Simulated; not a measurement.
# KCrF6Cs2, PBE: a self-consistent calculation at fixed positions

Program: an electronic-structure code (development build), plane waves with its own PAW datasets. The cell is disordered. It was generated, and needn't be a real material.

## Input

Lengths are in Å, energies in eV and positions fractional. Keys for the starting density, mixing and convergence are left out.

```yaml
crystal:
  lattice:
    - [6.015258, -0.127389, -0.100163]
    - [0.921592, 6.084007, -0.356602]
    - [-0.403216, -0.866373, 5.593143]
  atoms:
    - { symbol: K, position: [0.320734, 0.12982, 0.408886] }
    - { symbol: Cr, position: [0.322508, 0.720225, 0.000349] }
    - { symbol: F, position: [0.374719, 0.363682, 0.987961] }
    - { symbol: F, position: [0.395505, 0.690703, 0.628564] }
    - { symbol: F, position: [0.542983, 0.352714, 0.228298] }
    - { symbol: F, position: [0.238356, 0.599666, 0.380739] }
    - { symbol: F, position: [0.750813, 0.403608, 0.475602] }
    - { symbol: F, position: [0.943042, 0.227145, 0.548303] }
    - { symbol: Cs, position: [0.821352, 0.845337, 0.636667] }
    - { symbol: Cs, position: [0.916585, 0.418971, 0.03492] }
kpoints:
  mp_grid: { grid: [3, 3, 3], shift: [0.5, 0.0, 0.5] }
magnetization:
  spin_polarized: false
scf:
  occupations: { method: fermi_dirac }
  lower_state_search: "off"
hamiltonian:
  pseudopotentials: { kind: paw }
  xc: pbe
basis:
  ecutwfc: 420
```

## Result

- Free energy: -21096.4888 eV per cell, -2109.6489 eV per atom (its zero depends on the PAW datasets)
- Energy extrapolated to zero smearing: -21096.2755 eV per cell
- Valence electrons: 83
- k-points at the start of the run: 14
- Spin: not polarised

Electrons near each atom are the smooth valence density's integral over a sphere (radii in Å: K 1.40, Cr 1.40, F 0.96, Cs 1.40). The spheres may overlap, only waves up to 11 Å⁻¹ are summed, and the values aren't ionic charges.

| Atom | Electrons |
|---|---|
| K 1 | 7.88 |
| Cr 2 | 12.80 |
| F 3 | 6.66 |
| F 4 | 6.65 |
| F 5 | 6.64 |
| F 6 | 6.68 |
| F 7 | 6.66 |
| F 8 | 6.72 |
| Cs 9 | 6.72 |
| Cs 10 | 6.75 |

Long-wave Fourier components of the smooth valence density, as its integral over the cell times exp(-iG·r), in electrons:

| h k l | d, Å | Re | Im |
|---|---|---|---|
| 0 1 0 | 5.976 | -20.0 | -1.64 |
| 1 0 0 | 5.957 | -9.62 | -13.3 |
| 0 0 1 | 5.528 | -6.67 | -5.32 |
| 0 1 -1 | 4.564 | 4.00 | -0.02 |
| 1 1 0 | 4.483 | 19.1 | -3.46 |
| 1 0 -1 | 4.174 | -2.26 | -16.3 |
| 1 -1 0 | 3.997 | -8.60 | 6.85 |
| 1 0 1 | 3.940 | -12.4 | -5.03 |
| 1 1 -1 | 3.885 | -2.52 | 8.19 |
| 0 1 1 | 3.690 | -16.0 | 13.5 |
| 1 -1 1 | 3.407 | -13.7 | 3.61 |
| 1 1 1 | 3.183 | 7.45 | 7.12 |
| 1 -1 -1 | 3.093 | 10.6 | -1.25 |
| 0 2 0 | 2.988 | -16.5 | 2.07 |

This state isn't known to be the ground state.
